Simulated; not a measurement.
# Ba3V2O8, a composed functional: a self-consistent calculation at fixed positions

Program: an electronic-structure code (development build), plane waves with its own PAW datasets. The cell is disordered. It was generated, and needn't be a real material.

## Input

Lengths are in Å, energies in eV and positions fractional. Keys for the starting density, mixing and convergence are left out.

```yaml
crystal:
  lattice:
    - [5.669357, 0.340542, -0.351718]
    - [-0.347292, 6.227762, 0.875341]
    - [0.487092, 0.957531, 6.461238]
  atoms:
    - { symbol: Ba, position: [0.368648, 0.44986, 0.175441] }
    - { symbol: Ba, position: [0.841919, 0.027516, 0.212797] }
    - { symbol: Ba, position: [0.230357, 0.211962, 0.741567] }
    - { symbol: V, position: [0.903666, 0.58461, 0.856737] }
    - { symbol: V, position: [0.835891, 0.504382, 0.447766] }
    - { symbol: O, position: [0.118315, 0.813335, 0.999342] }
    - { symbol: O, position: [0.650803, 0.298737, 0.870421] }
    - { symbol: O, position: [0.402832, 0.894784, 0.123572] }
    - { symbol: O, position: [0.611211, 0.188183, 0.49851] }
    - { symbol: O, position: [0.077762, 0.892052, 0.57706] }
    - { symbol: O, position: [0.505396, 0.580902, 0.729078] }
    - { symbol: O, position: [0.206656, 0.648662, 0.547836] }
    - { symbol: O, position: [0.314054, 0.772246, 0.799318] }
kpoints:
  mp_grid: { grid: [3, 3, 3], shift: [0.0, 0.0, 0.5] }
magnetization:
  spin_polarized: false
scf:
  occupations: { method: fermi_dirac, width: 0.0457 }
  lower_state_search: "off"
hamiltonian:
  pseudopotentials: { kind: paw }
  xc: { exchange: { rpbe: 0.82, slater: 0.18 }, correlation: pbe }
basis:
  ecutwfc: 420
```

## Result

- Free energy: -28055.8114 eV per cell, -2158.1393 eV per atom (its zero depends on the PAW datasets)
- Energy extrapolated to zero smearing: -28055.7459 eV per cell
- Valence electrons: 104
- k-points at the start of the run: 14
- Spin: not polarised

Electrons near each atom are the smooth valence density's integral over a sphere (radii in Å: Ba 1.40, V 1.40, O 0.95). The spheres may overlap, only waves up to 11 Å⁻¹ are summed, and the values aren't ionic charges.

| Atom | Electrons |
|---|---|
| Ba 1 | 7.43 |
| Ba 2 | 7.41 |
| Ba 3 | 7.44 |
| V 4 | 11.66 |
| V 5 | 11.63 |
| O 6 | 5.46 |
| O 7 | 5.45 |
| O 8 | 5.38 |
| O 9 | 5.47 |
| O 10 | 5.39 |
| O 11 | 5.37 |
| O 12 | 5.36 |
| O 13 | 5.38 |

Long-wave Fourier components of the smooth valence density, as its integral over the cell times exp(-iG·r), in electrons:

| h k l | d, Å | Re | Im |
|---|---|---|---|
| 0 0 1 | 6.291 | -0.48 | 14.0 |
| 0 1 0 | 6.051 | -14.9 | 9.56 |
| 1 0 0 | 5.689 | 5.25 | -1.94 |
| 0 1 1 | 5.130 | 0.08 | -4.79 |
| 1 0 1 | 4.271 | 3.09 | -3.51 |
| 1 0 -1 | 4.170 | -9.62 | -7.98 |
| 1 -1 0 | 4.167 | -14.9 | -20.9 |
| 1 1 0 | 4.122 | 12.1 | 1.31 |
| 0 1 -1 | 3.858 | 9.79 | 14.3 |
| 1 1 1 | 3.830 | 5.65 | 0.21 |
| 1 -1 -1 | 3.790 | -10.5 | 3.76 |
| 1 -1 1 | 3.226 | 11.8 | 0.38 |
| 0 1 2 | 3.175 | 3.24 | -13.0 |
| 1 1 -1 | 3.162 | -4.77 | -2.07 |

This state isn't known to be the ground state.
